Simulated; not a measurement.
# Ag2O4Sn2Ca8Ga8, a composed functional: a self-consistent calculation at fixed positions

Program: an electronic-structure code (development build), plane waves with its own PAW datasets. The cell is a stack of two films. It was generated, and needn't be a real material.

## Input

Lengths are in Å, energies in eV and positions fractional. Keys for the starting density, mixing and convergence are left out.

```yaml
crystal:
  lattice:
    - [5.81198, 0.008483, 0.01531]
    - [-0.405, 3.380698, 0.00784]
    - [0.065328, 0.065629, 24.836968]
  atoms:
    - { symbol: Ag, position: [0.615104, 0.572352, 0.086417] }
    - { symbol: Ag, position: [0.540486, 0.037583, 0.207343] }
    - { symbol: O, position: [0.936297, 0.749723, 0.098792] }
    - { symbol: O, position: [0.872713, 0.218587, 0.220955] }
    - { symbol: O, position: [0.294089, 0.397054, 0.072759] }
    - { symbol: O, position: [0.216776, 0.852161, 0.192732] }
    - { symbol: Sn, position: [0.144551, 0.816175, 0.022554] }
    - { symbol: Sn, position: [0.0733, 0.309953, 0.144538] }
    - { symbol: Ca, position: [0.946233, 0.776657, 0.305508] }
    - { symbol: Ca, position: [0.448206, 0.811982, 0.395649] }
    - { symbol: Ca, position: [0.940763, 0.800161, 0.491957] }
    - { symbol: Ca, position: [0.44965, 0.801805, 0.584511] }
    - { symbol: Ca, position: [0.96091, 0.782232, 0.674622] }
    - { symbol: Ca, position: [0.452634, 0.814002, 0.771385] }
    - { symbol: Ca, position: [0.931662, 0.781579, 0.861725] }
    - { symbol: Ca, position: [0.438505, 0.810706, 0.951334] }
    - { symbol: Ga, position: [0.452875, 0.283673, 0.304112] }
    - { symbol: Ga, position: [0.950147, 0.294109, 0.398937] }
    - { symbol: Ga, position: [0.450029, 0.281313, 0.492599] }
    - { symbol: Ga, position: [0.94941, 0.2947, 0.583266] }
    - { symbol: Ga, position: [0.452175, 0.296414, 0.672904] }
    - { symbol: Ga, position: [0.940455, 0.305357, 0.766749] }
    - { symbol: Ga, position: [0.455887, 0.306528, 0.859053] }
    - { symbol: Ga, position: [0.961372, 0.283418, 0.953741] }
kpoints:
  mp_grid: { grid: [3, 5, 1], shift: [0.5, 0.0, 0.5] }
magnetization:
  spin_polarized: false
scf:
  occupations: { method: fermi_dirac }
  lower_state_search: "off"
hamiltonian:
  pseudopotentials: { kind: paw }
  xc: { exchange: r2scan, correlation: pbesol }
basis:
  ecutwfc: 500
```

## Result

- Free energy: -74561.0135 eV per cell, -3106.7089 eV per atom (its zero depends on the PAW datasets)
- Energy extrapolated to zero smearing: -74560.8759 eV per cell
- Valence electrons: 274
- k-points at the start of the run: 8
- Spin: not polarised

Electrons near each atom are the smooth valence density's integral over a sphere (radii in Å: Ag 1.40, O 0.95, Sn 1.40, Ca 1.40, Ga 1.40). The spheres may overlap, only waves up to 11 Å⁻¹ are summed, and the values aren't ionic charges.

| Atom | Electrons |
|---|---|
| Ag 1 | 18.47 |
| Ag 2 | 18.38 |
| O 3 | 5.79 |
| O 4 | 5.63 |
| O 5 | 5.77 |
| O 6 | 5.67 |
| Sn 7 | 12.47 |
| Sn 8 | 12.15 |
| Ca 9 | 8.40 |
| Ca 10 | 8.52 |
| Ca 11 | 8.53 |
| Ca 12 | 8.57 |
| Ca 13 | 8.54 |
| Ca 14 | 8.54 |
| Ca 15 | 8.52 |
| Ca 16 | 8.70 |
| Ga 17 | 11.88 |
| Ga 18 | 12.01 |
| Ga 19 | 11.99 |
| Ga 20 | 12.01 |
| Ga 21 | 11.99 |
| Ga 22 | 11.99 |
| Ga 23 | 12.05 |
| Ga 24 | 12.15 |

Long-wave Fourier components of the smooth valence density, as its integral over the cell times exp(-iG·r), in electrons:

| h k l | d, Å | Re | Im |
|---|---|---|---|
| 0 0 1 | 24.837 | 16.9 | -16.1 |
| 0 0 2 | 12.418 | -0.02 | -19.3 |
| 0 0 3 | 8.279 | -9.20 | -5.91 |
| 0 0 4 | 6.209 | -6.44 | -0.47 |
| 1 0 0 | 5.772 | -2.92 | -2.60 |
| 1 0 1 | 5.629 | 5.14 | 0.86 |
| 1 0 -1 | 5.615 | 3.22 | -13.1 |
| 1 0 2 | 5.246 | 12.7 | -7.51 |
| 1 0 -2 | 5.222 | 14.5 | -9.06 |
| 0 0 5 | 4.967 | 0.10 | -1.57 |
| 1 0 3 | 4.748 | 8.55 | -15.9 |
| 1 0 -3 | 4.722 | 7.76 | 0.65 |
| 1 0 4 | 4.240 | 0.97 | -1.43 |
| 1 0 -4 | 4.215 | -5.42 | -8.10 |

This state isn't known to be the ground state.
